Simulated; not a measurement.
# Mg6Ge2, PBE: a self-consistent calculation at fixed positions

Program: an electronic-structure code (development build), plane waves with its own PAW datasets. The cell is a known structure type with other elements put in, at an estimated volume. It was generated, and needn't be a real material.

## Input

Lengths are in Å, energies in eV and positions fractional. Keys for the starting density, mixing and convergence are left out.

```yaml
crystal:
  lattice:
    - [5.021182, 0.0, 0.0]
    - [0.0, 5.021182, 0.0]
    - [0.0, 0.0, 5.021182]
  atoms:
    - { symbol: Mg, position: [0.25, 0.0, 0.5] }
    - { symbol: Mg, position: [0.5, 0.75, 0.0] }
    - { symbol: Mg, position: [0.75, 0.0, 0.5] }
    - { symbol: Mg, position: [0.5, 0.25, 0.0] }
    - { symbol: Mg, position: [0.0, 0.5, 0.75] }
    - { symbol: Mg, position: [0.0, 0.5, 0.25] }
    - { symbol: Ge, position: [0.0, 0.0, 0.0] }
    - { symbol: Ge, position: [0.5, 0.5, 0.5] }
kpoints:
  mp_grid: { grid: [4, 4, 4], shift: [0.0, 0.0, 0.0] }
magnetization:
  spin_polarized: false
scf:
  occupations: { method: fermi_dirac }
  lower_state_search: "off"
hamiltonian:
  pseudopotentials: { kind: paw }
  xc: pbe
basis:
  ecutwfc: 420
```

## Result

- Free energy: -20130.7867 eV per cell, -2516.3483 eV per atom (its zero depends on the PAW datasets)
- Energy extrapolated to zero smearing: -20130.7199 eV per cell
- Valence electrons: 88
- k-points at the start of the run: 10
- Spin: not polarised

Electrons near each atom are the smooth valence density's integral over a sphere (radii in Å: Mg 1.40, Ge 1.40). The spheres may overlap, only waves up to 11 Å⁻¹ are summed, and the values aren't ionic charges.

| Atom | Electrons |
|---|---|
| Mg 1 | 9.23 |
| Mg 2 | 9.23 |
| Mg 3 | 9.23 |
| Mg 4 | 9.23 |
| Mg 5 | 9.23 |
| Mg 6 | 9.23 |
| Ge 7 | 13.10 |
| Ge 8 | 13.10 |

Long-wave Fourier components of the smooth valence density, as its integral over the cell times exp(-iG·r), in electrons:

| h k l | d, Å | Re | Im |
|---|---|---|---|
| 0 1 1 | 3.550 | 5.92 | 0.00 |
| 0 1 -1 | 3.550 | 5.92 | 0.00 |
| 1 0 1 | 3.550 | 5.92 | 0.00 |
| 1 0 -1 | 3.550 | 5.92 | 0.00 |
| 1 1 0 | 3.550 | 5.92 | 0.00 |
| 1 -1 0 | 3.550 | 5.92 | 0.00 |
| 0 0 2 | 2.511 | 30.4 | 0.00 |
| 0 2 0 | 2.511 | 30.4 | 0.00 |
| 2 0 0 | 2.511 | 30.4 | 0.00 |
| 0 1 2 | 2.245 | 24.5 | 0.00 |
| 0 1 -2 | 2.245 | 24.5 | 0.00 |
| 0 2 1 | 2.245 | -24.5 | 0.00 |
| 0 2 -1 | 2.245 | -24.5 | 0.00 |
| 1 0 2 | 2.245 | -24.5 | 0.00 |

This state isn't known to be the ground state.
